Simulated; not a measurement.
# C2Tb, PBE: a self-consistent calculation at fixed positions

Program: an electronic-structure code (development build), plane waves with its own PAW datasets. The cell is a known structure type with other elements put in, at an estimated volume. It was generated, and needn't be a real material.

## Input

Lengths are in Å, energies in eV and positions fractional. Keys for the starting density, mixing and convergence are left out.

```yaml
crystal:
  lattice:
    - [3.361536, 0.0, 0.0]
    - [-1.680768, 2.911176, 0.0]
    - [0.0, 0.0, 3.965762]
  atoms:
    - { symbol: C, position: [0.3333, 0.6667, 0.5] }
    - { symbol: C, position: [0.6666, 0.3333, 0.5] }
    - { symbol: Tb, position: [0.0, 0.0, 0.0] }
kpoints:
  mp_grid: { grid: [6, 6, 5], shift: [0.0, 0.0, 0.0] }
magnetization:
  spin_polarized: false
scf:
  occupations: { method: cold, width: 0.1569 }
  lower_state_search: "off"
hamiltonian:
  pseudopotentials: { kind: paw }
  xc: pbe
basis:
  ecutwfc: 420
```

## Result

- Free energy: -10437.7002 eV per cell, -3479.2334 eV per atom (its zero depends on the PAW datasets)
- Energy extrapolated to zero smearing: -10437.6938 eV per cell
- Valence electrons: 27
- k-points at the start of the run: 39
- Spin: not polarised

Electrons near each atom are the smooth valence density's integral over a sphere (radii in Å: C 1.06, Tb 1.40). The spheres may overlap, only waves up to 11 Å⁻¹ are summed, and the values aren't ionic charges.

| Atom | Electrons |
|---|---|
| C 1 | 3.48 |
| C 2 | 3.48 |
| Tb 3 | 16.96 |

Long-wave Fourier components of the smooth valence density, as its integral over the cell times exp(-iG·r), in electrons:

| h k l | d, Å | Re | Im |
|---|---|---|---|
| 0 0 1 | 3.966 | 8.23 | 0.00 |
| 0 1 0 | 2.911 | 9.13 | 0.00 |
| 1 0 0 | 2.911 | 9.13 | 0.00 |
| 1 -1 0 | 2.911 | 9.13 | 0.00 |
| 0 1 1 | 2.347 | 10.9 | 0.00 |
| 0 1 -1 | 2.347 | 10.9 | 0.00 |
| 1 0 1 | 2.347 | 10.9 | 0.00 |
| 1 0 -1 | 2.347 | 10.9 | 0.00 |
| 1 -1 1 | 2.347 | 10.9 | 0.00 |
| 1 -1 -1 | 2.347 | 10.9 | 0.00 |
| 0 0 2 | 1.983 | 9.44 | 0.00 |
| 1 1 0 | 1.681 | 7.25 | 0.00 |
| 1 -2 0 | 1.681 | 7.25 | 0.00 |
| 2 -1 0 | 1.681 | 7.25 | 0.00 |

This state isn't known to be the ground state.
